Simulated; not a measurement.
# Sb2Rb6, a composed functional: a self-consistent calculation at fixed positions

Program: an electronic-structure code (development build), plane waves with its own PAW datasets. The cell is a known structure type with other elements put in, then strained and with its atoms displaced. It was generated, and needn't be a real material.

## Input

Lengths are in Å, energies in eV and positions fractional. Keys for the starting density, mixing and convergence are left out.

```yaml
crystal:
  lattice:
    - [6.226242, 0.028904, 0.023263]
    - [-3.088089, 5.405425, -0.047139]
    - [0.041245, -0.072693, 11.132337]
  atoms:
    - { symbol: Sb, position: [0.318024, 0.650321, 0.29277] }
    - { symbol: Sb, position: [0.684259, 0.388172, 0.727285] }
    - { symbol: Rb, position: [0.038589, 0.986999, 0.264961] }
    - { symbol: Rb, position: [0.937598, 0.018098, 0.754002] }
    - { symbol: Rb, position: [0.278025, 0.654722, 0.558803] }
    - { symbol: Rb, position: [0.682448, 0.278439, 0.065379] }
    - { symbol: Rb, position: [0.332751, 0.668881, 0.899981] }
    - { symbol: Rb, position: [0.644971, 0.318399, 0.376818] }
kpoints:
  mp_grid: { grid: [4, 4, 2], shift: [0.0, 0.5, 0.0] }
magnetization:
  spin_polarized: false
scf:
  occupations: { method: gaussian, width: 0.0265 }
  lower_state_search: "off"
hamiltonian:
  pseudopotentials: { kind: paw }
  xc: { exchange: r2scan, correlation: pbe }
basis:
  ecutwfc: 500
```

## Result

- Free energy: -32666.1419 eV per cell, -4083.2677 eV per atom (its zero depends on the PAW datasets)
- Energy extrapolated to zero smearing: -32666.1419 eV per cell
- Valence electrons: 84
- k-points at the start of the run: 16
- Spin: not polarised

Electrons near each atom are the smooth valence density's integral over a sphere (radii in Å: Sb 1.40, Rb 1.40). The spheres may overlap, only waves up to 11 Å⁻¹ are summed, and the values aren't ionic charges.

| Atom | Electrons |
|---|---|
| Sb 1 | 13.15 |
| Sb 2 | 13.07 |
| Rb 3 | 7.50 |
| Rb 4 | 7.50 |
| Rb 5 | 7.53 |
| Rb 6 | 7.47 |
| Rb 7 | 7.47 |
| Rb 8 | 7.49 |

Long-wave Fourier components of the smooth valence density, as its integral over the cell times exp(-iG·r), in electrons:

| h k l | d, Å | Re | Im |
|---|---|---|---|
| 0 0 1 | 11.131 | -5.94 | -0.80 |
| 0 0 2 | 5.566 | -25.5 | 8.31 |
| 1 0 0 | 5.420 | -9.32 | -0.03 |
| 0 1 0 | 5.419 | -15.2 | 0.65 |
| 1 -1 0 | 5.377 | -14.8 | 0.66 |
| 0 1 -1 | 4.898 | -2.62 | -0.43 |
| 1 0 -1 | 4.873 | 15.1 | 3.35 |
| 1 0 1 | 4.873 | -14.1 | 5.90 |
| 1 -1 1 | 4.867 | 7.38 | 2.60 |
| 0 1 1 | 4.848 | 11.5 | -6.67 |
| 1 -1 -1 | 4.817 | -6.21 | -2.45 |
| 0 1 -2 | 3.909 | 5.55 | 2.07 |
| 1 -1 2 | 3.893 | -15.9 | 3.03 |
| 1 0 -2 | 3.883 | -13.5 | -0.31 |

This state isn't known to be the ground state.
